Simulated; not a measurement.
# Bi2O9SrTa2, r2SCAN: a self-consistent calculation at fixed positions

Program: an electronic-structure code (development build), plane waves with its own PAW datasets. The cell is disordered. It was generated, and needn't be a real material.

## Input

Lengths are in Å, energies in eV and positions fractional. Keys for the starting density, mixing and convergence are left out.

```yaml
crystal:
  lattice:
    - [6.078528, -0.567604, 0.574532]
    - [-0.033694, 4.775135, 1.462992]
    - [-0.759677, -1.545523, 6.400015]
  atoms:
    - { symbol: Bi, position: [0.778162, 0.537093, 0.033525] }
    - { symbol: Bi, position: [0.470208, 0.763026, 0.294406] }
    - { symbol: O, position: [0.918332, 0.662923, 0.662701] }
    - { symbol: O, position: [0.126326, 0.614971, 0.174275] }
    - { symbol: O, position: [0.194541, 0.956723, 0.092386] }
    - { symbol: Sr, position: [0.23326, 0.390749, 0.842575] }
    - { symbol: O, position: [0.47625, 0.310342, 0.495739] }
    - { symbol: O, position: [0.725835, 0.125042, 0.221853] }
    - { symbol: O, position: [0.91994, 0.741224, 0.328899] }
    - { symbol: O, position: [0.743084, 0.450906, 0.409827] }
    - { symbol: O, position: [0.644995, 0.423138, 0.714052] }
    - { symbol: O, position: [0.16085, 0.725899, 0.506027] }
    - { symbol: Ta, position: [0.085938, 0.196104, 0.391266] }
    - { symbol: Ta, position: [0.589381, 0.921542, 0.71835] }
kpoints:
  mp_grid: { grid: [3, 4, 3], shift: [0.0, 0.5, 0.0] }
magnetization:
  spin_polarized: false
scf:
  occupations: { method: fermi_dirac }
  lower_state_search: "off"
hamiltonian:
  pseudopotentials: { kind: paw }
  xc: r2scan
basis:
  ecutwfc: 500
```

## Result

- Free energy: -53353.5495 eV per cell, -3810.9678 eV per atom (its zero depends on the PAW datasets)
- Energy extrapolated to zero smearing: -53353.3888 eV per cell
- Valence electrons: 120
- k-points at the start of the run: 18
- Spin: not polarised

Electrons near each atom are the smooth valence density's integral over a sphere (radii in Å: Bi 1.40, O 0.95, Sr 1.40, Ta 1.40). The spheres may overlap, only waves up to 11 Å⁻¹ are summed, and the values aren't ionic charges.

| Atom | Electrons |
|---|---|
| Bi 1 | 12.82 |
| Bi 2 | 12.77 |
| O 3 | 5.42 |
| O 4 | 5.59 |
| O 5 | 5.51 |
| Sr 6 | 8.08 |
| O 7 | 5.51 |
| O 8 | 5.53 |
| O 9 | 5.48 |
| O 10 | 5.46 |
| O 11 | 5.52 |
| O 12 | 5.50 |
| Ta 13 | 10.53 |
| Ta 14 | 10.69 |

Long-wave Fourier components of the smooth valence density, as the integral over the cell of the density times exp(-iG·r), in electrons:

| h k l | d, Å | Re | Im |
|---|---|---|---|
| 0 0 1 | 6.615 | -11.7 | -15.6 |
| 1 0 0 | 6.118 | -0.64 | 8.49 |
| 0 1 0 | 4.974 | -14.6 | 12.4 |
| 1 0 1 | 4.497 | -1.24 | -5.99 |
| 1 0 -1 | 4.486 | 6.36 | 10.7 |
| 0 1 1 | 4.097 | 2.38 | -2.25 |
| 1 -1 0 | 3.994 | -5.65 | -9.86 |
| 0 1 -1 | 3.864 | -9.79 | 5.59 |
| 1 1 0 | 3.737 | -6.70 | -8.65 |
| 1 -1 -1 | 3.493 | -3.80 | -6.17 |
| 1 -1 1 | 3.350 | 0.84 | 3.11 |
| 1 1 1 | 3.322 | -15.1 | -16.2 |
| 0 0 2 | 3.308 | -9.40 | 1.72 |
| 1 1 -1 | 3.190 | 6.49 | 5.69 |

This state isn't known to be the ground state.
